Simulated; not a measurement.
# Mg2Ga2Au, a composed functional: a self-consistent calculation at fixed positions

Program: an electronic-structure code (development build), plane waves with its own PAW datasets. The cell is a known structure type with other elements put in, then strained and with its atoms displaced. It was generated, and needn't be a real material.

## Input

Lengths are in Å, energies in eV and positions fractional. Keys for the starting density, mixing and convergence are left out.

```yaml
crystal:
  lattice:
    - [-0.009459, 4.38351, 0.013555]
    - [4.406897, -0.009459, -0.003199]
    - [2.2026, 2.170583, -5.297987]
  atoms:
    - { symbol: Mg, position: [0.752027, 0.247392, 0.485163] }
    - { symbol: Mg, position: [0.248538, 0.762026, 0.508988] }
    - { symbol: Ga, position: [0.361025, 0.359364, 0.240829] }
    - { symbol: Ga, position: [0.62597, 0.605208, 0.785244] }
    - { symbol: Au, position: [0.018947, 0.992204, 0.982074] }
kpoints:
  mp_grid: { grid: [5, 5, 4], shift: [0.5, 0.5, 0.5] }
magnetization:
  spin_polarized: false
scf:
  occupations: { method: fermi_dirac }
  lower_state_search: "off"
hamiltonian:
  pseudopotentials: { kind: paw }
  xc: { exchange: { rpw86: 0.79, slater: 0.21 }, correlation: pbe }
basis:
  ecutwfc: 420
```

## Result

- Free energy: -24548.3761 eV per cell, -4909.6752 eV per atom (its zero depends on the PAW datasets)
- Energy extrapolated to zero smearing: -24548.3303 eV per cell
- Valence electrons: 65
- k-points at the start of the run: 50
- Spin: not polarised

Electrons near each atom are the smooth valence density's integral over a sphere (radii in Å: Mg 1.40, Ga 1.40, Au 1.40). The spheres may overlap, only waves up to 11 Å⁻¹ are summed, and the values aren't ionic charges.

| Atom | Electrons |
|---|---|
| Mg 1 | 9.08 |
| Mg 2 | 9.10 |
| Ga 3 | 12.14 |
| Ga 4 | 12.06 |
| Au 5 | 17.62 |

Long-wave Fourier components of the smooth valence density, as its integral over the cell times exp(-iG·r), in electrons:

| h k l | d, Å | Re | Im |
|---|---|---|---|
| 0 0 1 | 5.303 | 1.95 | 1.22 |
| 0 1 1 | 4.072 | -4.18 | 1.88 |
| 0 1 0 | 4.067 | 0.34 | -1.00 |
| 1 0 0 | 4.060 | 0.51 | -2.31 |
| 1 0 1 | 4.042 | -1.76 | 0.65 |
| 1 -1 0 | 3.115 | 16.1 | -3.74 |
| 1 1 1 | 3.101 | 16.0 | 1.99 |
| 1 0 -1 | 2.760 | 20.3 | -1.11 |
| 0 1 2 | 2.760 | 21.7 | 2.52 |
| 0 1 -1 | 2.756 | 21.2 | 1.27 |
| 1 0 2 | 2.744 | 16.4 | 0.15 |
| 1 -1 -1 | 2.692 | 24.7 | -2.78 |
| 1 1 0 | 2.681 | 23.2 | -1.26 |
| 1 -1 1 | 2.679 | 27.1 | -0.45 |

This state isn't known to be the ground state.
